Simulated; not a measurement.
# KRh2P2, a composed functional: a self-consistent calculation at fixed positions

Program: an electronic-structure code (development build), plane waves with its own PAW datasets. The cell matches entry 7222913 of the Crystallography Open Database, at 0.987 times its volume per atom.

## Input

Lengths are in Å, energies in eV and positions fractional. Keys for the starting density, mixing and convergence are left out.

```yaml
crystal:
  lattice:
    - [0.0, 3.86767, 0.0]
    - [3.86767, 0.0, 0.0]
    - [1.933835, 1.933835, -6.4657]
  atoms:
    - { symbol: K, position: [0.0, 0.0, 0.0] }
    - { symbol: Rh, position: [0.75, 0.25, 0.5] }
    - { symbol: Rh, position: [0.25, 0.75, 0.5] }
    - { symbol: P, position: [0.36, 0.36, 0.28] }
    - { symbol: P, position: [0.64, 0.64, 0.72] }
kpoints:
  mp_grid: { grid: [5, 5, 3], shift: [0.5, 0.5, 0.5] }
magnetization:
  spin_polarized: false
scf:
  occupations: { method: fermi_dirac, width: 0.0654 }
  lower_state_search: "off"
hamiltonian:
  pseudopotentials: { kind: paw }
  xc:
    exchange: { pbe: { weight: 1.0, kappa: 0.555, mu: 0.1316 } }
    correlation: pbe
basis:
  ecutwfc: 420
```

## Result

- Free energy: -15661.6752 eV per cell, -3132.3350 eV per atom (its zero depends on the PAW datasets)
- Energy extrapolated to zero smearing: -15661.6639 eV per cell
- Valence electrons: 53
- k-points at the start of the run: 24
- Spin: not polarised

Electrons near each atom are the smooth valence density's integral over a sphere (radii in Å: K 1.40, Rh 1.40, P 1.39). The spheres may overlap, only waves up to 11 Å⁻¹ are summed, and the values aren't ionic charges.

| Atom | Electrons |
|---|---|
| K 1 | 7.87 |
| Rh 2 | 16.50 |
| Rh 3 | 16.50 |
| P 4 | 4.73 |
| P 5 | 4.73 |

Long-wave Fourier components of the smooth valence density, as its integral over the cell times exp(-iG·r), in electrons:

| h k l | d, Å | Re | Im |
|---|---|---|---|
| 0 0 1 | 6.466 | -24.3 | 0.00 |
| 0 1 0 | 3.705 | 2.71 | 0.00 |
| 0 1 1 | 3.705 | 2.71 | 0.00 |
| 1 0 0 | 3.705 | 2.71 | 0.00 |
| 1 0 1 | 3.705 | 2.71 | 0.00 |
| 0 0 2 | 3.233 | 24.1 | 0.00 |
| 0 1 2 | 2.879 | 7.52 | 0.00 |
| 0 1 -1 | 2.879 | 7.52 | 0.00 |
| 1 0 2 | 2.879 | 7.52 | 0.00 |
| 1 0 -1 | 2.879 | 7.52 | 0.00 |
| 1 1 1 | 2.735 | -12.2 | 0.00 |
| 1 -1 0 | 2.735 | -12.2 | 0.00 |
| 1 1 0 | 2.519 | 21.8 | 0.00 |
| 1 1 2 | 2.519 | 21.8 | 0.00 |

This state isn't known to be the ground state.
